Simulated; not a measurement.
# TeBiCa3, PBE: a self-consistent calculation at fixed positions

Program: an electronic-structure code (development build), plane waves with its own PAW datasets. The cell is a known structure type with other elements put in, at an estimated volume. It was generated, and needn't be a real material.

## Input

Lengths are in Å, energies in eV and positions fractional. Keys for the starting density, mixing and convergence are left out.

```yaml
crystal:
  lattice:
    - [5.28958, 0.0, 0.0]
    - [0.0, 5.28958, 0.0]
    - [0.0, 0.0, 5.28958]
  atoms:
    - { symbol: Te, position: [0.5, 0.5, 0.5] }
    - { symbol: Bi, position: [0.0, 0.0, 0.0] }
    - { symbol: Ca, position: [0.0, 0.5, 0.5] }
    - { symbol: Ca, position: [0.5, 0.0, 0.5] }
    - { symbol: Ca, position: [0.5, 0.5, 0.0] }
kpoints:
  mp_grid: { grid: [4, 4, 4], shift: [0.0, 0.0, 0.0] }
magnetization:
  spin_polarized: false
scf:
  occupations: { method: cold, width: 0.0195 }
  lower_state_search: "off"
hamiltonian:
  pseudopotentials: { kind: paw }
  xc: pbe
basis:
  ecutwfc: 420
```

## Result

- Free energy: -24828.7366 eV per cell, -4965.7473 eV per atom (its zero depends on the PAW datasets)
- Energy extrapolated to zero smearing: -24828.7363 eV per cell
- Valence electrons: 61
- k-points at the start of the run: 10
- Spin: not polarised

Electrons near each atom are the smooth valence density's integral over a sphere (radii in Å: Te 1.40, Bi 1.40, Ca 1.40). The spheres may overlap, only waves up to 11 Å⁻¹ are summed, and the values aren't ionic charges.

| Atom | Electrons |
|---|---|
| Te 1 | 14.70 |
| Bi 2 | 12.83 |
| Ca 3 | 8.67 |
| Ca 4 | 8.67 |
| Ca 5 | 8.67 |

Long-wave Fourier components of the smooth valence density, as its integral over the cell times exp(-iG·r), in electrons:

| h k l | d, Å | Re | Im |
|---|---|---|---|
| 0 0 1 | 5.290 | -9.16 | 0.00 |
| 0 1 0 | 5.290 | -9.16 | 0.00 |
| 1 0 0 | 5.290 | -9.16 | 0.00 |
| 0 1 1 | 3.740 | 14.4 | 0.00 |
| 0 1 -1 | 3.740 | 14.4 | 0.00 |
| 1 0 1 | 3.740 | 14.4 | 0.00 |
| 1 0 -1 | 3.740 | 14.4 | 0.00 |
| 1 1 0 | 3.740 | 14.4 | 0.00 |
| 1 -1 0 | 3.740 | 14.4 | 0.00 |
| 1 1 1 | 3.054 | 15.5 | 0.00 |
| 1 1 -1 | 3.054 | 15.5 | 0.00 |
| 1 -1 1 | 3.054 | 15.5 | 0.00 |
| 1 -1 -1 | 3.054 | 15.5 | 0.00 |
| 0 0 2 | 2.645 | 30.2 | 0.00 |

This state isn't known to be the ground state.
